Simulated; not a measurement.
# Mn2Cr4O8, PBE +U: a self-consistent calculation at fixed positions

Program: an electronic-structure code (development build), plane waves with its own PAW datasets. The cell is a known structure type with other elements put in, at an estimated volume. It was generated, and needn't be a real material.

## Input

Lengths are in Å, energies in eV and positions fractional. Keys for the starting density, mixing and convergence are left out.

```yaml
crystal:
  lattice:
    - [0.0, 4.08359856, 4.08359856]
    - [4.08359856, 0.0, 4.08359856]
    - [4.08359856, 4.08359856, 0.0]
  atoms:
    - { symbol: Mn, position: [0.125, 0.125, 0.125], spin: -4.5 }
    - { symbol: Mn, position: [0.875, 0.875, 0.875], spin: -4.5 }
    - { symbol: Cr, position: [0.5, 0.5, 0.5], spin: 3.0 }
    - { symbol: Cr, position: [0.0, 0.5, 0.5], spin: 3.0 }
    - { symbol: Cr, position: [0.5, 0.5, 0.0], spin: 3.0 }
    - { symbol: Cr, position: [0.5, 0.0, 0.5], spin: 3.0 }
    - { symbol: O, position: [0.2622, 0.2622, 0.2622], spin: 0.0 }
    - { symbol: O, position: [0.2866, 0.7378, 0.7378], spin: 0.0 }
    - { symbol: O, position: [0.2622, 0.2622, 0.7134], spin: 0.0 }
    - { symbol: O, position: [0.7378, 0.2866, 0.7378], spin: 0.0 }
    - { symbol: O, position: [0.7134, 0.2622, 0.2622], spin: 0.0 }
    - { symbol: O, position: [0.7378, 0.7378, 0.7378], spin: 0.0 }
    - { symbol: O, position: [0.2622, 0.7134, 0.2622], spin: 0.0 }
    - { symbol: O, position: [0.7378, 0.7378, 0.2866], spin: 0.0 }
kpoints:
  mp_grid: { grid: [4, 4, 4], shift: [0.0, 0.0, 0.0] }
magnetization:
  spin_polarized: true
scf:
  occupations: { method: tetrahedron }
hamiltonian:
  pseudopotentials: { kind: paw }
  xc: pbe
  hubbard:
    projectors: all-electron-ortho-atomic
    sites:
      - { species: Cr, l: d, u: 7.34, j: 0.93 }
      - { species: Mn, l: d, u: 7.63, j: 0.66 }
total_charge: -1
basis:
  ecutwfc: 420
```

## Result

- Free energy: -25821.6730 eV per cell, -1844.4052 eV per atom (its zero depends on the PAW datasets)
- Valence electrons: 135
- k-points at the start of the run: 36 (the crystal's symmetry wasn't imposed)
- Spin: collinear
- Total spin moment of the cell: about 1.0 μB

Electrons near each atom are the smooth valence density's integral over a sphere (radii in Å: Mn 1.40, Cr 1.40, O 0.95). The spheres may overlap, only waves up to 11 Å⁻¹ are summed, and the values aren't ionic charges. The spin moments are the program's own, from other spheres that don't overlap.

| Atom | Electrons | Spin moment, μB |
|---|---|---|
| Mn 1 | 14.95 | -3.90 |
| Mn 2 | 14.95 | -3.90 |
| Cr 3 | 14.55 | 2.33 |
| Cr 4 | 14.55 | 2.33 |
| Cr 5 | 14.55 | 2.31 |
| Cr 6 | 14.77 | 1.50 |
| O 7 | 5.92 | -0.01 |
| O 8 | 5.92 | -0.01 |
| O 9 | 5.92 | 0.00 |
| O 10 | 5.91 | 0.00 |
| O 11 | 5.92 | -0.01 |
| O 12 | 5.92 | -0.01 |
| O 13 | 5.91 | 0.00 |
| O 14 | 5.92 | 0.00 |

Long-wave Fourier components of the smooth valence density, as its integral over the cell times exp(-iG·r), in electrons:

| h k l | d, Å | Re | Im |
|---|---|---|---|
| 0 0 1 | 4.715 | -10.4 | 0.00 |
| 0 1 0 | 4.715 | -10.1 | 0.00 |
| 1 0 0 | 4.715 | -10.4 | 0.00 |
| 1 1 1 | 4.715 | 10.4 | 0.00 |
| 0 1 1 | 4.084 | -0.28 | 0.00 |
| 1 0 1 | 4.084 | 0.24 | 0.00 |
| 1 1 0 | 4.084 | -0.25 | 0.00 |
| 1 2 1 | 2.888 | -20.8 | 0.00 |
| 2 1 1 | 2.888 | -21.2 | 0.00 |
| 0 1 -1 | 2.888 | 20.9 | 0.00 |
| 1 0 -1 | 2.888 | 21.1 | 0.00 |
| 1 1 2 | 2.888 | -21.1 | 0.00 |
| 1 -1 0 | 2.888 | 20.8 | 0.00 |
| 0 1 2 | 2.462 | -27.6 | 0.00 |

A later search on this cell and these settings reached a state 2.4 meV per atom lower, so the state above isn't the ground state.
